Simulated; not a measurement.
# O10Sr2CsTa3, a composed functional: a self-consistent calculation at fixed positions

Program: an electronic-structure code (development build), plane waves with its own PAW datasets. The cell is strained, with displaced atoms. It was generated, and needn't be a real material.

## Input

Lengths are in Å, energies in eV and positions fractional. Keys for the starting density, mixing and convergence are left out.

```yaml
crystal:
  lattice:
    - [3.94591056, -0.04681082, -0.03051316]
    - [-0.04681082, 3.91668244, 0.02491183]
    - [-0.12158232, 0.09926332, 15.76780871]
  atoms:
    - { symbol: O, position: [0.97628757, 0.47658816, 0.25617004] }
    - { symbol: O, position: [0.4889001, 0.99066887, 0.25530746] }
    - { symbol: O, position: [0.97215124, 0.5073897, 0.74124057] }
    - { symbol: O, position: [0.51583929, 0.03747409, 0.74086396] }
    - { symbol: Sr, position: [0.49870864, 0.48986365, 0.14166251] }
    - { symbol: Sr, position: [0.52603782, 0.46795908, 0.85510552] }
    - { symbol: O, position: [0.96107818, 0.02761293, 0.39684563] }
    - { symbol: O, position: [0.99092022, 0.95953219, 0.60814304] }
    - { symbol: Cs, position: [0.52827895, 0.517637, 0.50230073] }
    - { symbol: Ta, position: [0.98998744, 0.01152852, 0.28229686] }
    - { symbol: Ta, position: [0.01907214, 0.01927296, 0.71698423] }
    - { symbol: O, position: [0.97248537, 0.99697893, 0.1420794] }
    - { symbol: O, position: [0.9855256, 0.00059845, 0.87679313] }
    - { symbol: O, position: [0.99660095, 0.49946117, 0.99864734] }
    - { symbol: O, position: [0.49547221, 0.04426595, 0.9957293] }
    - { symbol: Ta, position: [0.00393292, 0.00574411, 0.9998199] }
kpoints:
  mp_grid: { grid: [5, 5, 2], shift: [0.5, 0.5, 0.0] }
magnetization:
  spin_polarized: false
scf:
  occupations: { method: fermi_dirac, width: 0.0124 }
  lower_state_search: "off"
hamiltonian:
  pseudopotentials: { kind: paw }
  xc: { exchange: pbe, correlation: lyp }
basis:
  ecutwfc: 420
```

## Result

- Free energy: -48217.1327 eV per cell, -3013.5708 eV per atom (its zero depends on the PAW datasets)
- Energy extrapolated to zero smearing: -48217.1327 eV per cell
- Valence electrons: 128
- k-points at the start of the run: 26
- Spin: not polarised

Electrons near each atom are the smooth valence density's integral over a sphere (radii in Å: O 0.95, Sr 1.40, Cs 1.40, Ta 1.40). The spheres may overlap, only waves up to 11 Å⁻¹ are summed, and the values aren't ionic charges.

| Atom | Electrons |
|---|---|
| O 1 | 5.83 |
| O 2 | 5.79 |
| O 3 | 5.81 |
| O 4 | 5.81 |
| Sr 5 | 8.05 |
| Sr 6 | 8.07 |
| O 7 | 5.71 |
| O 8 | 5.78 |
| Cs 9 | 6.68 |
| Ta 10 | 12.03 |
| Ta 11 | 12.13 |
| O 12 | 5.67 |
| O 13 | 5.74 |
| O 14 | 5.84 |
| O 15 | 5.82 |
| Ta 16 | 11.89 |

Long-wave Fourier components of the smooth valence density, as the integral over the cell of the density times exp(-iG·r), in electrons:

| h k l | d, Å | Re | Im |
|---|---|---|---|
| 0 0 1 | 15.765 | 20.2 | 0.05 |
| 0 0 2 | 7.883 | -15.9 | -0.36 |
| 0 0 3 | 5.255 | 11.7 | 1.98 |
| 1 0 0 | 3.945 | 28.5 | 5.82 |
| 0 0 4 | 3.941 | 24.7 | 4.01 |
| 0 1 0 | 3.916 | 28.3 | -5.40 |
| 1 0 -1 | 3.841 | 0.13 | -0.41 |
| 1 0 1 | 3.813 | 1.24 | -1.17 |
| 0 1 1 | 3.811 | 0.98 | -3.59 |
| 0 1 -1 | 3.789 | 0.41 | -2.47 |
| 1 0 -2 | 3.549 | -4.26 | -0.97 |
| 0 1 2 | 3.524 | -3.56 | 2.34 |
| 1 0 2 | 3.506 | -7.81 | -0.79 |
| 0 1 -2 | 3.490 | -9.03 | 1.34 |

This state isn't known to be the ground state.
